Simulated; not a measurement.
# B4La2Ni5, r2SCAN: a self-consistent calculation at fixed positions

Program: an electronic-structure code (development build), plane waves with its own PAW datasets. The cell is a slab in vacuum. It was generated, and needn't be a real material.

## Input

Lengths are in Å, energies in eV and positions fractional. Keys for the starting density, mixing and convergence are left out.

```yaml
crystal:
  lattice:
    - [5.70401, 0.0, 0.0]
    - [0.234479, -6.362936, 0.0]
    - [0.0, 0.0, 14.784684]
  atoms:
    - { symbol: B, position: [0.463179, 0.887335, 0.044023] }
    - { symbol: B, position: [0.773972, 0.294199, 0.105859] }
    - { symbol: La, position: [0.576247, 0.940459, 0.240678] }
    - { symbol: La, position: [0.104923, 0.605945, 0.195909] }
    - { symbol: Ni, position: [0.821197, 0.962064, 0.065155] }
    - { symbol: Ni, position: [0.636869, 0.416598, 0.229116] }
    - { symbol: Ni, position: [0.40942, 0.243162, 0.090793] }
    - { symbol: Ni, position: [0.036447, 0.129899, 0.198012] }
    - { symbol: Ni, position: [0.633842, 0.601439, 0.075757] }
    - { symbol: B, position: [0.042946, 0.228472, 0.066573] }
    - { symbol: B, position: [0.181435, 0.980674, 0.092001] }
kpoints:
  mp_grid: { grid: [3, 3, 1], shift: [0.5, 0.0, 0.0] }
magnetization:
  spin_polarized: false
scf:
  occupations: { method: fermi_dirac }
  lower_state_search: "off"
hamiltonian:
  pseudopotentials: { kind: paw }
  xc: r2scan
basis:
  ecutwfc: 500
```

## Result

- Free energy: -42377.2432 eV per cell, -3852.4767 eV per atom (its zero depends on the PAW datasets)
- Energy extrapolated to zero smearing: -42377.1080 eV per cell
- Valence electrons: 124
- k-points at the start of the run: 5
- Spin: not polarised

Electrons near each atom are the smooth valence density's integral over a sphere (radii in Å: B 1.15, La 1.40, Ni 1.38). The spheres may overlap, only waves up to 11 Å⁻¹ are summed, and the values aren't ionic charges.

| Atom | Electrons |
|---|---|
| B 1 | 2.55 |
| B 2 | 2.97 |
| La 3 | 8.17 |
| La 4 | 8.15 |
| Ni 5 | 17.80 |
| Ni 6 | 17.46 |
| Ni 7 | 17.72 |
| Ni 8 | 17.82 |
| Ni 9 | 17.57 |
| B 10 | 3.02 |
| B 11 | 3.03 |

Long-wave Fourier components of the smooth valence density, as its integral over the cell times exp(-iG·r), in electrons:

| h k l | d, Å | Re | Im |
|---|---|---|---|
| 0 0 1 | 14.785 | 69.5 | -84.8 |
| 0 0 2 | 7.392 | -11.6 | -71.9 |
| 0 1 0 | 6.363 | 5.67 | -18.4 |
| 0 1 1 | 5.845 | -9.63 | -7.12 |
| 0 1 -1 | 5.845 | 24.3 | -6.68 |
| 1 0 0 | 5.700 | -11.7 | 24.9 |
| 1 0 1 | 5.319 | 5.98 | 20.0 |
| 1 0 -1 | 5.319 | -23.0 | 9.85 |
| 0 0 3 | 4.928 | -21.0 | -20.3 |
| 0 1 2 | 4.822 | -4.42 | 7.40 |
| 0 1 -2 | 4.822 | 20.9 | 16.5 |
| 1 0 2 | 4.514 | 3.23 | 8.15 |
| 1 0 -2 | 4.514 | -17.9 | -1.75 |
| 1 1 0 | 4.326 | 12.0 | -5.81 |

This state isn't known to be the ground state.
